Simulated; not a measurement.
# AlSi, PBE: a self-consistent calculation at fixed positions

Program: an electronic-structure code (development build), plane waves with its own PAW datasets. The cell is a known structure type with other elements put in, at an estimated volume, with no exact symmetry. It was generated, and needn't be a real material.

## Input

Lengths are in Å, energies in eV and positions fractional. Keys for the starting density, mixing and convergence are left out.

```yaml
crystal:
  lattice:
    - [-0.03045367, 2.60363326, 2.60253518]
    - [2.56943666, 0.01352578, 2.55855574]
    - [2.61925334, 2.6094705, -0.03629091]
  atoms:
    - { symbol: Al, position: [0.463453, 0.518539, 0.519481] }
    - { symbol: Si, position: [0.950244, 0.048423, 0.001764] }
kpoints:
  mp_grid: { grid: [6, 6, 6], shift: [0.5, 0.0, 0.5] }
magnetization:
  spin_polarized: false
scf:
  occupations: { method: fermi_dirac, width: 0.0225 }
  lower_state_search: "off"
hamiltonian:
  pseudopotentials: { kind: paw }
  xc: pbe
basis:
  ecutwfc: 420
```

## Result

- Free energy: -1172.7306 eV per cell, -586.3653 eV per atom (its zero depends on the PAW datasets)
- Energy extrapolated to zero smearing: -1172.7298 eV per cell
- Valence electrons: 7
- k-points at the start of the run: 108
- Spin: not polarised

Electrons near each atom are the smooth valence density's integral over a sphere (radii in Å: Al 1.40, Si 1.40). The spheres may overlap, only waves up to 11 Å⁻¹ are summed, and the values aren't ionic charges.

| Atom | Electrons |
|---|---|
| Al 1 | 2.15 |
| Si 2 | 3.32 |

Long-wave Fourier components of the smooth valence density, as its integral over the cell times exp(-iG·r), in electrons:

| h k l | d, Å | Re | Im |
|---|---|---|---|
| 0 0 1 | 3.040 | 0.61 | 0.07 |
| 1 0 0 | 3.031 | 0.56 | 0.24 |
| 1 1 1 | 2.985 | 0.59 | 0.00 |
| 0 1 0 | 2.964 | 0.53 | -0.28 |
| 0 1 1 | 2.609 | 0.76 | -0.23 |
| 1 0 1 | 2.600 | 0.74 | 0.19 |
| 1 1 0 | 2.598 | 0.76 | 0.03 |
| 1 0 -1 | 1.870 | -0.22 | -0.08 |
| 1 1 2 | 1.848 | -0.25 | 0.02 |
| 2 1 1 | 1.841 | -0.25 | -0.07 |
| 0 1 -1 | 1.835 | -0.25 | 0.03 |
| 1 -1 0 | 1.835 | -0.22 | -0.11 |
| 1 2 1 | 1.813 | -0.25 | 0.05 |
| 0 1 2 | 1.588 | -0.03 | 0.03 |

This state isn't known to be the ground state.
